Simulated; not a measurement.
# Ru2Si2Gd2, a composed functional: a self-consistent calculation at fixed positions

Program: an electronic-structure code (development build), plane waves with its own PAW datasets. The cell matches entry 1536480 of the Crystallography Open Database, at 0.979 times its volume per atom.

## Input

Lengths are in Å, energies in eV and positions fractional. Keys for the starting density, mixing and convergence are left out.

```yaml
crystal:
  lattice:
    - [4.143354, 0.0, 0.0]
    - [0.0, 4.143354, 0.0]
    - [0.0, 0.0, 6.539211]
  atoms:
    - { symbol: Ru, position: [0.75, 0.25, 0.0] }
    - { symbol: Ru, position: [0.25, 0.75, 0.0] }
    - { symbol: Si, position: [0.25, 0.25, 0.175] }
    - { symbol: Si, position: [0.75, 0.75, 0.825] }
    - { symbol: Gd, position: [0.25, 0.25, 0.679] }
    - { symbol: Gd, position: [0.75, 0.75, 0.321] }
kpoints:
  mp_grid: { grid: [4, 4, 3], shift: [0.5, 0.5, 0.0] }
magnetization:
  spin_polarized: false
scf:
  occupations: { method: fermi_dirac }
  lower_state_search: "off"
hamiltonian:
  pseudopotentials: { kind: paw }
  xc:
    exchange: { pbe: { weight: 1.0, kappa: 0.92, mu: 0.1782 } }
    correlation: lyp
basis:
  ecutwfc: 420
```

## Result

- Free energy: -31499.1906 eV per cell, -5249.8651 eV per atom (its zero depends on the PAW datasets)
- Energy extrapolated to zero smearing: -31498.4446 eV per cell
- Valence electrons: 76
- k-points at the start of the run: 6
- Spin: not polarised

Electrons near each atom are the smooth valence density's integral over a sphere (radii in Å: Ru 1.40, Si 1.40, Gd 1.40). The spheres may overlap, only waves up to 11 Å⁻¹ are summed, and the values aren't ionic charges.

| Atom | Electrons |
|---|---|
| Ru 1 | 15.64 |
| Ru 2 | 15.64 |
| Si 3 | 4.01 |
| Si 4 | 4.01 |
| Gd 5 | 15.96 |
| Gd 6 | 15.96 |

Long-wave Fourier components of the smooth valence density, as its integral over the cell times exp(-iG·r), in electrons:

| h k l | d, Å | Re | Im |
|---|---|---|---|
| 0 0 1 | 6.539 | 18.0 | 0.00 |
| 0 1 1 | 3.500 | 18.5 | 0.00 |
| 0 1 -1 | 3.500 | -18.5 | 0.00 |
| 1 0 1 | 3.500 | 18.5 | 0.00 |
| 1 0 -1 | 3.500 | -18.5 | 0.00 |
| 0 0 2 | 3.270 | 4.82 | 0.00 |
| 1 1 0 | 2.930 | -3.80 | 0.00 |
| 1 -1 0 | 2.930 | 3.80 | 0.00 |
| 1 1 1 | 2.674 | 24.8 | 0.00 |
| 1 1 -1 | 2.674 | 24.8 | 0.00 |
| 1 -1 1 | 2.674 | -24.8 | 0.00 |
| 1 -1 -1 | 2.674 | -24.8 | 0.00 |
| 0 1 2 | 2.567 | -15.1 | 0.00 |
| 0 1 -2 | 2.567 | 15.1 | 0.00 |

This state isn't known to be the ground state.
